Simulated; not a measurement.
# YPb3, r2SCAN with spin-orbit coupling: a self-consistent calculation at fixed positions

Program: an electronic-structure code (development build), plane waves with its own PAW datasets. The cell is a known structure type with other elements put in, at an estimated volume. It was generated, and needn't be a real material.

## Input

Lengths are in Å, energies in eV and positions fractional. Keys for the starting density, mixing and convergence are left out.

```yaml
crystal:
  lattice:
    - [4.800854, 0.0, 0.0]
    - [0.0, 4.800854, 0.0]
    - [0.0, 0.0, 4.800854]
  atoms:
    - { symbol: "Y", position: [0.0, 0.0, 0.0] }
    - { symbol: Pb, position: [0.0, 0.5, 0.5] }
    - { symbol: Pb, position: [0.5, 0.0, 0.5] }
    - { symbol: Pb, position: [0.5, 0.5, 0.0] }
kpoints:
  mp_grid: { grid: [4, 4, 4], shift: [0.5, 0.5, 0.5] }
magnetization:
  noncollinear: true
  spin_orbit: true
scf:
  occupations: { method: fermi_dirac, width: 0.1218 }
hamiltonian:
  pseudopotentials: { kind: paw_fr }
  xc: r2scan
basis:
  ecutwfc: 500
```

## Result

- Free energy: -39519.1496 eV per cell, -9879.7874 eV per atom (its zero depends on the PAW datasets)
- Energy extrapolated to zero smearing: -39519.0751 eV per cell
- Valence electrons: 53
- k-points at the start of the run: 4
- Spin: spinor wavefunctions, with every site's spin moment under 0.01 μB

Electrons near each atom are the smooth valence density's integral over a sphere (radii in Å: Y 1.40, Pb 1.40). The spheres may overlap, only waves up to 11 Å⁻¹ are summed, and the values aren't ionic charges.

| Atom | Electrons |
|---|---|
| Y 1 | 8.77 |
| Pb 2 | 12.13 |
| Pb 3 | 12.13 |
| Pb 4 | 12.13 |

Long-wave Fourier components of the smooth valence density, as its integral over the cell times exp(-iG·r), in electrons:

| h k l | d, Å | Re | Im |
|---|---|---|---|
| 0 0 1 | 4.801 | -2.91 | 0.00 |
| 0 1 0 | 4.801 | -2.91 | 0.00 |
| 1 0 0 | 4.801 | -2.91 | 0.00 |
| 0 1 1 | 3.395 | -2.64 | 0.00 |
| 0 1 -1 | 3.395 | -2.64 | 0.00 |
| 1 0 1 | 3.395 | -2.64 | 0.00 |
| 1 0 -1 | 3.395 | -2.64 | 0.00 |
| 1 1 0 | 3.395 | -2.64 | 0.00 |
| 1 -1 0 | 3.395 | -2.64 | 0.00 |
| 1 1 1 | 2.772 | 25.3 | 0.00 |
| 1 1 -1 | 2.772 | 25.3 | 0.00 |
| 1 -1 1 | 2.772 | 25.3 | 0.00 |
| 1 -1 -1 | 2.772 | 25.3 | 0.00 |
| 0 0 2 | 2.400 | 20.9 | 0.00 |

This state isn't known to be the ground state.
